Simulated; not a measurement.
# Y2, PBE: a self-consistent calculation at fixed positions

Program: an electronic-structure code (development build), plane waves with its own PAW datasets. The cell is a known structure type with other elements put in, then strained and with its atoms displaced. It was generated, and needn't be a real material.

## Input

Lengths are in Å, energies in eV and positions fractional. Keys for the starting density, mixing and convergence are left out.

```yaml
crystal:
  lattice:
    - [3.561664, -0.08927, 0.060953]
    - [-1.858142, 3.223008, -0.091474]
    - [0.096374, -0.111364, 5.53078]
  atoms:
    - { symbol: "Y", position: [0.397667, 0.640072, 0.19685] }
    - { symbol: "Y", position: [0.74659, 0.248641, 0.742623] }
kpoints:
  mp_grid: { grid: [6, 6, 3], shift: [0.0, 0.5, 0.5] }
magnetization:
  spin_polarized: false
scf:
  occupations: { method: gaussian, width: 0.2724 }
  lower_state_search: "off"
hamiltonian:
  pseudopotentials: { kind: paw }
  xc: pbe
basis:
  ecutwfc: 420
```

## Result

- Free energy: -7697.1691 eV per cell, -3848.5846 eV per atom (its zero depends on the PAW datasets)
- Energy extrapolated to zero smearing: -7697.1003 eV per cell
- Valence electrons: 22
- k-points at the start of the run: 54
- Spin: not polarised

Electrons near each atom are the smooth valence density's integral over a sphere (radii in Å: Y 1.40). The spheres may overlap, only waves up to 11 Å⁻¹ are summed, and the values aren't ionic charges.

| Atom | Electrons |
|---|---|
| Y 1 | 8.91 |
| Y 2 | 8.91 |

Long-wave Fourier components of the smooth valence density, as its integral over the cell times exp(-iG·r), in electrons:

| h k l | d, Å | Re | Im |
|---|---|---|---|
| 0 0 1 | 5.525 | 2.44 | 0.47 |
| 0 1 0 | 3.174 | -3.48 | -1.27 |
| 1 -1 0 | 3.169 | -5.24 | 5.42 |
| 1 0 0 | 3.041 | -4.34 | 2.11 |
| 1 -1 1 | 2.808 | 4.88 | -3.43 |
| 0 1 -1 | 2.798 | -9.26 | -1.49 |
| 0 0 2 | 2.763 | -8.35 | -3.34 |
| 0 1 1 | 2.708 | 6.96 | 4.17 |
| 1 -1 -1 | 2.693 | -4.08 | 6.26 |
| 1 0 1 | 2.675 | -8.26 | 2.22 |
| 1 0 -1 | 2.653 | 5.84 | -4.38 |
| 1 -1 2 | 2.134 | 5.15 | -2.32 |
| 0 1 -2 | 2.124 | 0.47 | -0.01 |
| 1 0 2 | 2.055 | 1.26 | -0.09 |

This state isn't known to be the ground state.
